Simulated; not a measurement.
# LaO3Mn, LDA +U with spin-orbit coupling: a self-consistent calculation at fixed positions

Program: an electronic-structure code (development build), plane waves with its own PAW datasets. The cell is strained, with displaced atoms. It was generated, and needn't be a real material.

## Input

Lengths are in Å, energies in eV and positions fractional. Keys for the starting density, mixing and convergence are left out.

```yaml
crystal:
  lattice:
    - [4.047531, 0.054187, -0.066168]
    - [0.054187, 3.973966, -0.046402]
    - [-0.066168, -0.046402, 3.966772]
  atoms:
    - { symbol: La, position: [0.063078, 0.014141, 0.984222] }
    - { symbol: O, position: [0.466746, 0.455525, 0.05621] }
    - { symbol: O, position: [0.974828, 0.502768, 0.464603] }
    - { symbol: O, position: [0.487881, 0.979607, 0.501844] }
    - { symbol: Mn, position: [0.483909, 0.511525, 0.486663], spin: 4.5, spin_axis: [0.89563, -0.29817, 0.33007] }
kpoints:
  mp_grid: { grid: [5, 5, 5], shift: [0.0, 0.5, 0.5] }
magnetization:
  noncollinear: true
  spin_orbit: true
scf:
  occupations: { method: cold, width: 0.0277 }
hamiltonian:
  pseudopotentials: { kind: paw_fr }
  xc: lda
  hubbard:
    projectors: all-electron-ortho-atomic
    sites: [{ species: Mn, l: d, u_eff: 3.57 }]
basis:
  ecutwfc: 420
```

## Result

- Free energy: -11591.0070 eV per cell, -2318.2014 eV per atom (its zero depends on the PAW datasets)
- Energy extrapolated to zero smearing: -11591.0071 eV per cell
- Valence electrons: 44
- k-points at the start of the run: 125
- Spin: spinor wavefunctions
- Total spin moment of the cell: about (4.0, -0.5, -0.1) μB

Electrons near each atom are the smooth valence density's integral over a sphere (radii in Å: La 1.40, O 0.95, Mn 1.40). The spheres may overlap, only waves up to 11 Å⁻¹ are summed, and the values aren't ionic charges. The spin moments are the program's own, under a smooth weight round each atom that overlaps its neighbours', so an atom can show some of a neighbour's spin and they needn't add up to the total.

| Atom | Electrons | Spin moment (x, y, z), μB |
|---|---|---|
| La 1 | 8.10 | 0.03, 0.00, 0.00 |
| O 2 | 5.74 | 0.44, -0.05, -0.01 |
| O 3 | 5.62 | 0.28, -0.03, -0.01 |
| O 4 | 5.67 | 0.34, -0.04, -0.01 |
| Mn 5 | 15.57 | 3.50, -0.40, -0.06 |

Eigenvalues of the Hubbard occupation matrices (spin and orbital together):

- Mn 5 3d: 0.08 0.09 0.10 0.19 0.22 0.72 0.81 0.99 0.99 0.99

Long-wave Fourier components of the smooth valence density, as its integral over the cell times exp(-iG·r), in electrons:

| h k l | d, Å | Re | Im |
|---|---|---|---|
| 1 0 0 | 4.045 | -11.4 | -4.20 |
| 0 1 0 | 3.972 | -10.9 | -0.35 |
| 0 0 1 | 3.964 | -11.3 | -3.28 |
| 1 0 -1 | 2.878 | 9.55 | -3.29 |
| 1 1 0 | 2.872 | 8.50 | -0.91 |
| 0 1 -1 | 2.838 | 9.77 | -6.46 |
| 1 -1 0 | 2.797 | 8.81 | -0.21 |
| 1 0 1 | 2.786 | 9.04 | 0.06 |
| 0 1 1 | 2.775 | 8.91 | 0.82 |
| 1 1 -1 | 2.371 | 3.12 | 2.40 |
| 1 -1 -1 | 2.293 | 4.17 | -0.97 |
| 1 1 1 | 2.284 | 3.98 | 0.65 |
| 1 -1 1 | 2.279 | 4.04 | -2.95 |
| 2 0 0 | 2.022 | 17.1 | 3.13 |

This state isn't known to be the ground state.
